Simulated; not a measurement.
# S7Hg2P2, r2SCAN: a self-consistent calculation at fixed positions

Program: an electronic-structure code (development build), plane waves with its own PAW datasets. The cell is a crystal's, with a point defect. It was generated, and needn't be a real material.

## Input

Lengths are in Å, energies in eV and positions fractional. Keys for the starting density, mixing and convergence are left out.

```yaml
crystal:
  lattice:
    - [0.062679, 5.726362, 0.049116]
    - [5.401966, -2.804628, -0.011987]
    - [1.922015, -0.045648, -7.909807]
  atoms:
    - { symbol: S, position: [0.817923, 0.075695, 0.770772] }
    - { symbol: S, position: [0.718425, 0.934015, 0.291913] }
    - { symbol: Hg, position: [0.653963, 0.533503, 0.652802] }
    - { symbol: S, position: [0.060381, 0.439871, 0.383433] }
    - { symbol: P, position: [0.886696, 0.814254, 0.749648] }
    - { symbol: P, position: [0.115057, 0.168526, 0.307273] }
    - { symbol: Hg, position: [0.232606, 0.414571, 0.798823] }
    - { symbol: S, position: [0.780138, 0.565257, 0.171337] }
    - { symbol: S, position: [0.117311, 0.709797, 0.885518] }
    - { symbol: S, position: [0.388956, 0.266996, 0.10274] }
    - { symbol: S, position: [0.204868, 0.954556, 0.507364] }
kpoints:
  mp_grid: { grid: [4, 4, 3], shift: [0.5, 0.0, 0.0] }
magnetization:
  spin_polarized: false
scf:
  occupations: { method: methfessel_paxton, width: 0.0414 }
  lower_state_search: "off"
hamiltonian:
  pseudopotentials: { kind: paw }
  xc: r2scan
basis:
  ecutwfc: 500
```

## Result

- Free energy: -35507.9559 eV per cell, -3227.9960 eV per atom (its zero depends on the PAW datasets)
- Energy extrapolated to zero smearing: -35507.9561 eV per cell
- Valence electrons: 92
- k-points at the start of the run: 24
- Spin: not polarised

Electrons near each atom are the smooth valence density's integral over a sphere (radii in Å: S 1.32, Hg 1.40, P 1.39). The spheres may overlap, only waves up to 11 Å⁻¹ are summed, and the values aren't ionic charges.

| Atom | Electrons |
|---|---|
| S 1 | 5.73 |
| S 2 | 5.26 |
| Hg 3 | 19.10 |
| S 4 | 5.35 |
| P 5 | 6.58 |
| P 6 | 5.47 |
| Hg 7 | 18.88 |
| S 8 | 5.03 |
| S 9 | 5.62 |
| S 10 | 5.36 |
| S 11 | 5.40 |

Long-wave Fourier components of the smooth valence density, as the integral over the cell of the density times exp(-iG·r), in electrons:

| h k l | d, Å | Re | Im |
|---|---|---|---|
| 0 0 1 | 7.913 | -5.76 | 25.5 |
| 0 1 0 | 5.281 | -25.2 | -3.77 |
| 1 0 0 | 5.087 | 4.48 | -1.85 |
| 1 -1 0 | 4.981 | 22.9 | 1.06 |
| 0 1 1 | 4.962 | -2.26 | -24.6 |
| 1 0 1 | 4.483 | 5.27 | -11.6 |
| 1 -1 -1 | 4.475 | 0.86 | -6.19 |
| 1 0 -1 | 4.101 | -2.17 | -6.68 |
| 1 -1 1 | 3.996 | -7.58 | 17.4 |
| 0 1 -1 | 3.983 | 1.01 | 16.0 |
| 0 0 2 | 3.957 | -25.2 | -0.43 |
| 0 1 2 | 3.596 | 16.0 | 11.8 |
| 1 -1 -2 | 3.306 | 11.3 | -2.13 |
| 1 0 2 | 3.282 | 18.7 | 11.8 |

This state isn't known to be the ground state.
